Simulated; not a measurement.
# Cr2O6Ta2, r2SCAN: a self-consistent calculation at fixed positions

Program: an electronic-structure code (development build), plane waves with its own PAW datasets. The cell is a known structure type with other elements put in, at an estimated volume. It was generated, and needn't be a real material.

## Input

Lengths are in Å, energies in eV and positions fractional. Keys for the starting density, mixing and convergence are left out.

```yaml
crystal:
  lattice:
    - [2.526654, 1.458762, 4.067395]
    - [-2.526654, 1.458762, 4.067395]
    - [0.0, -2.917534, 4.067395]
  atoms:
    - { symbol: Cr, position: [0.0, 0.0, 0.0] }
    - { symbol: Cr, position: [0.5, 0.5, 0.5] }
    - { symbol: O, position: [0.7435, 0.7565, 0.25] }
    - { symbol: O, position: [0.25, 0.7435, 0.7565] }
    - { symbol: O, position: [0.7565, 0.25, 0.7435] }
    - { symbol: O, position: [0.2565, 0.2435, 0.75] }
    - { symbol: O, position: [0.75, 0.2565, 0.2435] }
    - { symbol: O, position: [0.2435, 0.75, 0.2565] }
    - { symbol: Ta, position: [0.25, 0.25, 0.25] }
    - { symbol: Ta, position: [0.75, 0.75, 0.75] }
kpoints:
  mp_grid: { grid: [5, 5, 5], shift: [0.0, 0.0, 0.0] }
magnetization:
  spin_polarized: false
scf:
  occupations: { method: fermi_dirac, width: 0.1211 }
  lower_state_search: "off"
hamiltonian:
  pseudopotentials: { kind: paw }
  xc: r2scan
basis:
  ecutwfc: 500
```

## Result

- Free energy: -30059.6894 eV per cell, -3005.9689 eV per atom (its zero depends on the PAW datasets)
- Energy extrapolated to zero smearing: -30059.5000 eV per cell
- Valence electrons: 90
- k-points at the start of the run: 19
- Spin: not polarised

Electrons near each atom are the smooth valence density's integral over a sphere (radii in Å: Cr 1.40, O 0.95, Ta 1.40). The spheres may overlap, only waves up to 11 Å⁻¹ are summed, and the values aren't ionic charges.

| Atom | Electrons |
|---|---|
| Cr 1 | 16.82 |
| Cr 2 | 16.82 |
| O 3 | 5.91 |
| O 4 | 5.91 |
| O 5 | 5.91 |
| O 6 | 5.91 |
| O 7 | 5.91 |
| O 8 | 5.91 |
| Ta 9 | 10.85 |
| Ta 10 | 10.85 |

Long-wave Fourier components of the smooth valence density, as its integral over the cell times exp(-iG·r), in electrons:

| h k l | d, Å | Re | Im |
|---|---|---|---|
| 0 1 1 | 3.556 | 15.0 | 0.00 |
| 1 0 1 | 3.556 | 15.0 | 0.00 |
| 1 1 0 | 3.556 | 15.0 | 0.00 |
| 0 1 -1 | 2.527 | 19.1 | 0.00 |
| 1 0 -1 | 2.527 | 19.1 | 0.00 |
| 1 -1 0 | 2.527 | 19.1 | 0.00 |
| 1 1 2 | 2.503 | 18.9 | 0.00 |
| 1 2 1 | 2.503 | 18.9 | 0.00 |
| 2 1 1 | 2.503 | 18.9 | 0.00 |
| 0 2 1 | 2.146 | 1.10 | 0.00 |
| 2 0 1 | 2.146 | -1.10 | 0.00 |
| 0 1 2 | 2.146 | -1.10 | 0.00 |
| 1 0 2 | 2.146 | 1.10 | 0.00 |
| 1 2 0 | 2.146 | -1.10 | 0.00 |

This state isn't known to be the ground state.
